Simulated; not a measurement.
# NCSCa, revPBE0: a self-consistent calculation at fixed positions

Program: an electronic-structure code (development build), plane waves with its own PAW datasets. The system is an isolated atom, molecule or cluster in a periodic box.

## Input

Lengths are in Å, energies in eV and positions fractional. Keys for the starting density, mixing and convergence are left out.

```yaml
crystal:
  lattice:
    - [12.823553, 0.0, 0.0]
    - [0.0, 12.823553, 0.0]
    - [0.0, 0.0, 12.823553]
  atoms:
    - { symbol: "N", position: [0.5, 0.5, 0.5] }
    - { symbol: C, position: [0.456995843, 0.430616754, 0.529876479] }
    - { symbol: S, position: [0.394690281, 0.335441455, 0.573165218] }
    - { symbol: Ca, position: [0.542947157, 0.558431764, 0.324366058] }
kpoints:
  mp_grid: { grid: [1, 1, 1], shift: [0, 0, 0] }
magnetization:
  spin_polarized: false
scf:
  occupations: { method: gaussian, width: 0.0315 }
hamiltonian:
  pseudopotentials: { kind: paw }
  xc: revpbe0
total_charge: 1
basis:
  ecutwfc: 420
```

## Result

- Free energy: -3355.3477 eV per cell, -838.8369 eV per atom (its zero depends on the PAW datasets)
- Valence electrons: 24
- k-points at the start of the run: 1
- Spin: not polarised

Electrons near each atom are the smooth valence density's integral over a sphere (radii in Å: N 1.02, C 1.06, S 1.32, Ca 1.40). The spheres may overlap, only waves up to 11 Å⁻¹ are summed, and the values aren't ionic charges.

| Atom | Electrons |
|---|---|
| N 1 | 5.51 |
| C 2 | 5.19 |
| S 3 | 5.75 |
| Ca 4 | 8.15 |

Long-wave Fourier components of the smooth valence density, as its integral over the cell times exp(-iG·r), in electrons:

| h k l | d, Å | Re | Im |
|---|---|---|---|
| 0 0 1 | 12.824 | -18.1 | -4.07 |
| 0 1 0 | 12.824 | -19.5 | -3.68 |
| 1 0 0 | 12.824 | -21.6 | -2.40 |
| 0 1 1 | 9.068 | 19.4 | 9.33 |
| 0 1 -1 | 9.068 | 9.53 | -0.34 |
| 1 0 1 | 9.068 | 19.7 | 7.39 |
| 1 0 -1 | 9.068 | 12.6 | -1.30 |
| 1 1 0 | 9.068 | 13.8 | 3.13 |
| 1 -1 0 | 9.068 | 22.0 | -1.84 |
| 1 1 1 | 7.404 | -16.9 | -10.3 |
| 1 1 -1 | 7.404 | -3.12 | 0.60 |
| 1 -1 1 | 7.404 | -14.9 | -2.24 |
| 1 -1 -1 | 7.404 | -18.1 | 6.15 |
| 0 0 2 | 6.412 | 6.79 | 1.09 |

This state isn't known to be the ground state.
